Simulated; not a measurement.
# Te2Th2O2, a composed functional: a self-consistent calculation at fixed positions

Program: an electronic-structure code (development build), plane waves with its own PAW datasets. The cell is a known structure type with other elements put in, at an estimated volume, with no exact symmetry. It was generated, and needn't be a real material.

## Input

Lengths are in Å, energies in eV and positions fractional. Keys for the starting density, mixing and convergence are left out.

```yaml
crystal:
  lattice:
    - [4.11969003, -0.02840849, -0.02095774]
    - [-0.02840849, 4.11610693, -0.06857935]
    - [-0.03837275, -0.12556383, 7.49120274]
  atoms:
    - { symbol: Te, position: [0.252229, 0.300341, 0.615955] }
    - { symbol: Te, position: [0.725103, 0.762645, 0.351481] }
    - { symbol: Th, position: [0.186736, 0.231881, 0.132318] }
    - { symbol: Th, position: [0.736037, 0.708892, 0.804371] }
    - { symbol: O, position: [0.772161, 0.299518, 0.979569] }
    - { symbol: O, position: [0.192074, 0.773108, 0.990296] }
kpoints:
  mp_grid: { grid: [5, 5, 3], shift: [0.5, 0.0, 0.0] }
magnetization:
  spin_polarized: false
scf:
  occupations: { method: fermi_dirac }
  lower_state_search: "off"
hamiltonian:
  pseudopotentials: { kind: paw }
  xc: { exchange: { slater: 0.38, rpbe: 0.62 }, correlation: lda }
basis:
  ecutwfc: 420
```

## Result

- Free energy: -41421.9343 eV per cell, -6903.6557 eV per atom (its zero depends on the PAW datasets)
- Energy extrapolated to zero smearing: -41421.9338 eV per cell
- Valence electrons: 68
- k-points at the start of the run: 38
- Spin: not polarised

Electrons near each atom are the smooth valence density's integral over a sphere (radii in Å: Te 1.40, Th 1.40, O 0.95). The spheres may overlap, only waves up to 11 Å⁻¹ are summed, and the values aren't ionic charges.

| Atom | Electrons |
|---|---|
| Te 1 | 14.36 |
| Te 2 | 14.30 |
| Th 3 | 8.82 |
| Th 4 | 8.70 |
| O 5 | 5.87 |
| O 6 | 5.81 |

Long-wave Fourier components of the smooth valence density, as its integral over the cell times exp(-iG·r), in electrons:

| h k l | d, Å | Re | Im |
|---|---|---|---|
| 0 0 1 | 7.488 | 1.71 | 1.02 |
| 1 0 0 | 4.119 | 2.51 | 0.60 |
| 0 1 0 | 4.114 | -4.51 | 0.60 |
| 0 0 2 | 3.744 | 2.83 | -0.61 |
| 0 1 -1 | 3.658 | -6.09 | 4.56 |
| 1 0 -1 | 3.625 | -2.19 | 0.91 |
| 1 0 1 | 3.593 | 11.9 | -0.11 |
| 0 1 1 | 3.556 | 8.50 | -5.19 |
| 1 -1 0 | 2.932 | 16.7 | 2.37 |
| 1 1 0 | 2.891 | -15.9 | -1.71 |
| 0 1 -2 | 2.816 | 21.4 | -7.78 |
| 1 0 -2 | 2.785 | 25.5 | -3.39 |
| 1 0 2 | 2.756 | -19.9 | -7.86 |
| 1 -1 1 | 2.745 | -14.7 | -6.85 |

This state isn't known to be the ground state.
